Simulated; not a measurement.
# P4Na8, PBE: a self-consistent calculation at fixed positions

Program: an electronic-structure code (development build), plane waves with its own PAW datasets. The cell is a known structure type with other elements put in, then strained and with its atoms displaced. It was generated, and needn't be a real material.

## Input

Lengths are in Å, energies in eV and positions fractional. Keys for the starting density, mixing and convergence are left out.

```yaml
crystal:
  lattice:
    - [7.686412, -0.084978, -0.122449]
    - [-0.0512, 4.470018, -0.012404]
    - [-0.13314, -0.022385, 7.852355]
  atoms:
    - { symbol: P, position: [0.301856, 0.184634, 0.877115] }
    - { symbol: P, position: [0.195408, 0.758048, 0.453832] }
    - { symbol: P, position: [0.822263, 0.227835, 0.603252] }
    - { symbol: P, position: [0.713386, 0.706023, 0.111619] }
    - { symbol: Na, position: [0.022911, 0.291438, 0.203558] }
    - { symbol: Na, position: [0.44807, 0.724015, 0.671293] }
    - { symbol: Na, position: [0.481505, 0.302472, 0.322467] }
    - { symbol: Na, position: [0.968994, 0.765741, 0.861247] }
    - { symbol: Na, position: [0.166457, 0.163099, 0.577136] }
    - { symbol: Na, position: [0.392379, 0.733168, 0.068579] }
    - { symbol: Na, position: [0.720368, 0.306215, 0.88876] }
    - { symbol: Na, position: [0.879936, 0.751109, 0.413894] }
kpoints:
  mp_grid: { grid: [3, 4, 3], shift: [0.0, 0.5, 0.5] }
magnetization:
  spin_polarized: false
scf:
  occupations: { method: fermi_dirac }
  lower_state_search: "off"
hamiltonian:
  pseudopotentials: { kind: paw }
  xc: pbe
basis:
  ecutwfc: 420
```

## Result

- Free energy: -14911.6716 eV per cell, -1242.6393 eV per atom (its zero depends on the PAW datasets)
- Energy extrapolated to zero smearing: -14911.4526 eV per cell
- Valence electrons: 92
- k-points at the start of the run: 18
- Spin: not polarised

Electrons near each atom are the smooth valence density's integral over a sphere (radii in Å: P 1.39, Na 1.40). The spheres may overlap, only waves up to 11 Å⁻¹ are summed, and the values aren't ionic charges.

| Atom | Electrons |
|---|---|
| P 1 | 4.20 |
| P 2 | 4.43 |
| P 3 | 4.23 |
| P 4 | 4.29 |
| Na 5 | 8.23 |
| Na 6 | 8.36 |
| Na 7 | 8.21 |
| Na 8 | 8.28 |
| Na 9 | 8.89 |
| Na 10 | 8.48 |
| Na 11 | 8.54 |
| Na 12 | 8.58 |

Long-wave Fourier components of the smooth valence density, as its integral over the cell times exp(-iG·r), in electrons:

| h k l | d, Å | Re | Im |
|---|---|---|---|
| 0 0 1 | 7.849 | -1.67 | 1.38 |
| 1 0 0 | 7.682 | 3.50 | -1.82 |
| 1 0 -1 | 5.583 | -5.20 | 6.45 |
| 1 0 1 | 5.402 | -5.21 | 5.93 |
| 0 1 0 | 4.469 | -3.26 | 2.39 |
| 0 0 2 | 3.925 | 1.49 | 3.80 |
| 1 -1 0 | 3.901 | 5.29 | -3.77 |
| 0 1 -1 | 3.894 | -0.18 | -2.76 |
| 0 1 1 | 3.873 | -9.35 | 7.92 |
| 2 0 0 | 3.841 | 9.40 | 13.1 |
| 1 1 0 | 3.825 | 5.40 | -7.82 |
| 1 0 -2 | 3.542 | 17.0 | -8.34 |
| 1 -1 -1 | 3.510 | -13.5 | 6.67 |
| 2 0 -1 | 3.496 | -1.79 | 11.9 |

This state isn't known to be the ground state.
